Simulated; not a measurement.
# Si4O8, a composed functional: a self-consistent calculation at fixed positions

Program: an electronic-structure code (development build), plane waves with its own PAW datasets. The cell matches entry 9006294 of the Crystallography Open Database, at 1.015 times its volume per atom.

## Input

Lengths are in Å, energies in eV and positions fractional. Keys for the starting density, mixing and convergence are left out.

```yaml
crystal:
  lattice:
    - [3.51662004, 4.12683621, 0.0]
    - [3.51662004, -4.12683621, 0.0]
    - [2.75817909, 0.0, -5.93376553]
  atoms:
    - { symbol: Si, position: [0.20423, 0.20423, 0.78653] }
    - { symbol: Si, position: [0.79577, 0.79577, 0.21347] }
    - { symbol: Si, position: [0.21494, 0.57528, 0.35902] }
    - { symbol: Si, position: [0.42472, 0.78506, 0.64098] }
    - { symbol: O, position: [0.21754, 0.78246, 0.5] }
    - { symbol: O, position: [0.93053, 0.06947, 0.0] }
    - { symbol: O, position: [0.7181, 0.86458, 0.44947] }
    - { symbol: O, position: [0.13542, 0.2819, 0.55053] }
    - { symbol: O, position: [0.36108, 0.47792, 0.80733] }
    - { symbol: O, position: [0.52208, 0.63892, 0.19267] }
    - { symbol: O, position: [0.00519, 0.60985, 0.22134] }
    - { symbol: O, position: [0.39015, 0.99481, 0.77866] }
kpoints:
  mp_grid: { grid: [4, 4, 3], shift: [0.5, 0.5, 0.0] }
magnetization:
  spin_polarized: false
scf:
  occupations: { method: fermi_dirac }
hamiltonian:
  pseudopotentials: { kind: paw }
  xc: { exchange: r2scan, correlation: pbesol }
basis:
  ecutwfc: 500
```

## Result

- Free energy: -7139.5340 eV per cell, -594.9612 eV per atom (its zero depends on the PAW datasets)
- Energy extrapolated to zero smearing: -7139.5340 eV per cell
- Valence electrons: 64
- k-points at the start of the run: 16
- Spin: not polarised

Electrons near each atom are the smooth valence density's integral over a sphere (radii in Å: Si 1.40, O 0.95). The spheres may overlap, only waves up to 11 Å⁻¹ are summed, and the values aren't ionic charges.

| Atom | Electrons |
|---|---|
| Si 1 | 6.94 |
| Si 2 | 6.94 |
| Si 3 | 6.99 |
| Si 4 | 6.99 |
| O 5 | 6.02 |
| O 6 | 6.01 |
| O 7 | 6.00 |
| O 8 | 6.00 |
| O 9 | 5.99 |
| O 10 | 5.99 |
| O 11 | 6.00 |
| O 12 | 6.00 |

Long-wave Fourier components of the smooth valence density, as its integral over the cell times exp(-iG·r), in electrons:

| h k l | d, Å | Re | Im |
|---|---|---|---|
| 0 0 1 | 5.934 | -6.90 | 0.00 |
| 0 1 0 | 5.047 | 0.67 | 12.1 |
| 1 0 0 | 5.047 | 0.67 | -12.1 |
| 0 1 1 | 4.694 | 13.4 | 1.48 |
| 1 0 1 | 4.694 | 13.4 | -1.48 |
| 1 -1 0 | 4.127 | 5.57 | 13.6 |
| 1 1 1 | 3.488 | 11.0 | 0.00 |
| 1 -1 1 | 3.388 | 4.57 | -1.63 |
| 1 -1 -1 | 3.388 | 4.57 | -1.63 |
| 0 1 -1 | 3.334 | -12.0 | -11.6 |
| 1 0 -1 | 3.334 | -12.0 | 11.6 |
| 1 1 0 | 3.189 | -1.78 | 0.00 |
| 0 1 2 | 3.038 | 11.3 | -0.20 |
| 1 0 2 | 3.038 | 11.3 | 0.20 |

This state isn't known to be the ground state.
